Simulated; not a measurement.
# Ga6Mg6La6, PBE: a self-consistent calculation at fixed positions

Program: an electronic-structure code (development build), plane waves with its own PAW datasets. The cell is a slab in vacuum. It was generated, and needn't be a real material.

## Input

Lengths are in Å, energies in eV and positions fractional. Keys for the starting density, mixing and convergence are left out.

```yaml
crystal:
  lattice:
    - [7.646918, 0.0, 0.0]
    - [0.021507, 4.61599, 0.0]
    - [0.0, 0.0, 21.115578]
  atoms:
    - { symbol: Ga, position: [0.4552, 0.47521, 0.147767] }
    - { symbol: Ga, position: [0.957472, 0.470961, 0.45986] }
    - { symbol: Ga, position: [0.933023, 0.491433, 0.255451] }
    - { symbol: Ga, position: [0.442154, 0.482017, 0.569242] }
    - { symbol: Ga, position: [0.926256, 0.00428, 0.046941] }
    - { symbol: Ga, position: [0.429744, 0.000838, 0.35447] }
    - { symbol: Mg, position: [0.830541, 0.471714, 0.120057] }
    - { symbol: Mg, position: [0.328965, 0.479552, 0.428794] }
    - { symbol: Mg, position: [0.304183, 0.466678, 0.271729] }
    - { symbol: Mg, position: [0.817427, 0.477114, 0.593668] }
    - { symbol: Mg, position: [0.181329, 0.500261, 0.033141] }
    - { symbol: Mg, position: [0.67086, 0.471089, 0.351871] }
    - { symbol: La, position: [0.648805, 0.980271, 0.230101] }
    - { symbol: La, position: [0.141005, 0.995847, 0.541646] }
    - { symbol: La, position: [0.144426, 0.965478, 0.174417] }
    - { symbol: La, position: [0.636047, 0.964014, 0.485582] }
    - { symbol: La, position: [0.521483, 0.000445, 0.044639] }
    - { symbol: La, position: [0.02195, 0.98412, 0.353399] }
kpoints:
  mp_grid: { grid: [3, 4, 1], shift: [0.5, 0.5, 0.0] }
magnetization:
  spin_polarized: false
scf:
  occupations: { method: fermi_dirac }
  lower_state_search: "off"
hamiltonian:
  pseudopotentials: { kind: paw }
  xc: pbe
basis:
  ecutwfc: 420
```

## Result

- Free energy: -71745.3655 eV per cell, -3985.8536 eV per atom (its zero depends on the PAW datasets)
- Energy extrapolated to zero smearing: -71745.1059 eV per cell
- Valence electrons: 204
- k-points at the start of the run: 6
- Spin: not polarised

Electrons near each atom are the smooth valence density's integral over a sphere (radii in Å: Ga 1.40, Mg 1.40, La 1.40). The spheres may overlap, only waves up to 11 Å⁻¹ are summed, and the values aren't ionic charges.

| Atom | Electrons |
|---|---|
| Ga 1 | 12.00 |
| Ga 2 | 11.96 |
| Ga 3 | 12.07 |
| Ga 4 | 11.82 |
| Ga 5 | 11.88 |
| Ga 6 | 12.02 |
| Mg 7 | 8.92 |
| Mg 8 | 8.93 |
| Mg 9 | 8.94 |
| Mg 10 | 8.78 |
| Mg 11 | 8.79 |
| Mg 12 | 8.92 |
| La 13 | 8.23 |
| La 14 | 8.16 |
| La 15 | 8.19 |
| La 16 | 8.17 |
| La 17 | 8.18 |
| La 18 | 8.23 |

Long-wave Fourier components of the smooth valence density, as the integral over the cell of the density times exp(-iG·r), in electrons:

| h k l | d, Å | Re | Im |
|---|---|---|---|
| 0 0 1 | 21.116 | -30.9 | -90.3 |
| 0 0 2 | 10.558 | 26.0 | -22.1 |
| 1 0 0 | 7.647 | -0.02 | 0.11 |
| 1 0 1 | 7.190 | 6.53 | 1.40 |
| 1 0 -1 | 7.190 | 9.49 | 0.35 |
| 0 0 3 | 7.038 | -2.62 | -6.57 |
| 1 0 2 | 6.193 | 11.5 | -3.93 |
| 1 0 -2 | 6.193 | -0.94 | 0.24 |
| 0 0 4 | 5.279 | 1.63 | -31.4 |
| 1 0 3 | 5.179 | 0.01 | -3.47 |
| 1 0 -3 | 5.179 | 0.75 | 1.52 |
| 0 1 0 | 4.616 | -30.5 | -8.18 |
| 0 1 1 | 4.510 | 14.2 | 10.8 |
| 0 1 -1 | 4.510 | 20.4 | -5.82 |

This state isn't known to be the ground state.
